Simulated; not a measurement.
# Co2P2Ca, PBE with spin-orbit coupling: a self-consistent calculation at fixed positions

Program: an electronic-structure code (development build), plane waves with its own PAW datasets. The cell is a known structure type with other elements put in, at an estimated volume. It was generated, and needn't be a real material.

## Input

Lengths are in Å, energies in eV and positions fractional. Keys for the starting density, mixing and convergence are left out.

```yaml
crystal:
  lattice:
    - [1.975835, 3.422247, 0.0]
    - [-1.975835, 3.422247, 0.0]
    - [0.0, 0.0, 6.689852]
  atoms:
    - { symbol: Co, position: [0.3333, 0.3334, 0.6318], spin: 3, spin_axis: [0.0, 0.0, 1.0] }
    - { symbol: Co, position: [0.6667, 0.6666, 0.3682], spin: -3, spin_axis: [0.0, 0.0, 1.0] }
    - { symbol: P, position: [0.3333, 0.3334, 0.2606] }
    - { symbol: P, position: [0.6667, 0.6666, 0.7394] }
    - { symbol: Ca, position: [0.0, 0.0, 0.0] }
kpoints:
  mp_grid: { grid: [5, 5, 3], shift: [0.0, 0.0, 0.0] }
magnetization:
  noncollinear: true
  spin_orbit: true
scf:
  occupations: { method: methfessel_paxton, width: 0.0393 }
hamiltonian:
  pseudopotentials: { kind: paw_fr }
  xc: pbe
basis:
  ecutwfc: 420
```

## Result

- Free energy: -13583.6986 eV per cell, -2716.7397 eV per atom (its zero depends on the PAW datasets)
- Energy extrapolated to zero smearing: -13583.6987 eV per cell
- Valence electrons: 54
- k-points at the start of the run: 40
- Spin: spinor wavefunctions, with every site's spin moment under 0.01 μB

Electrons near each atom are the smooth valence density's integral over a sphere (radii in Å: Co 1.39, P 1.39, Ca 1.40). The spheres may overlap, only waves up to 11 Å⁻¹ are summed, and the values aren't ionic charges.

| Atom | Electrons |
|---|---|
| Co 1 | 16.53 |
| Co 2 | 16.53 |
| P 3 | 4.59 |
| P 4 | 4.59 |
| Ca 5 | 8.52 |

Long-wave Fourier components of the smooth valence density, as the integral over the cell of the density times exp(-iG·r), in electrons:

| h k l | d, Å | Re | Im |
|---|---|---|---|
| 0 0 1 | 6.690 | -13.4 | 0.00 |
| 1 0 0 | 3.422 | -9.39 | 0.00 |
| 1 1 0 | 3.422 | -9.39 | 0.00 |
| 0 1 0 | 3.422 | -9.41 | 0.00 |
| 0 0 2 | 3.345 | -0.54 | 0.00 |
| 1 0 1 | 3.047 | 27.4 | 0.00 |
| 1 0 -1 | 3.047 | 1.28 | 0.00 |
| 1 1 1 | 3.047 | 1.28 | 0.00 |
| 1 1 -1 | 3.047 | 27.4 | 0.00 |
| 0 1 1 | 3.047 | 27.4 | 0.00 |
| 0 1 -1 | 3.047 | 1.29 | 0.00 |
| 1 0 2 | 2.392 | -12.4 | 0.00 |
| 1 0 -2 | 2.392 | 25.1 | 0.00 |
| 1 1 2 | 2.392 | 25.1 | 0.00 |

This state isn't known to be the ground state.
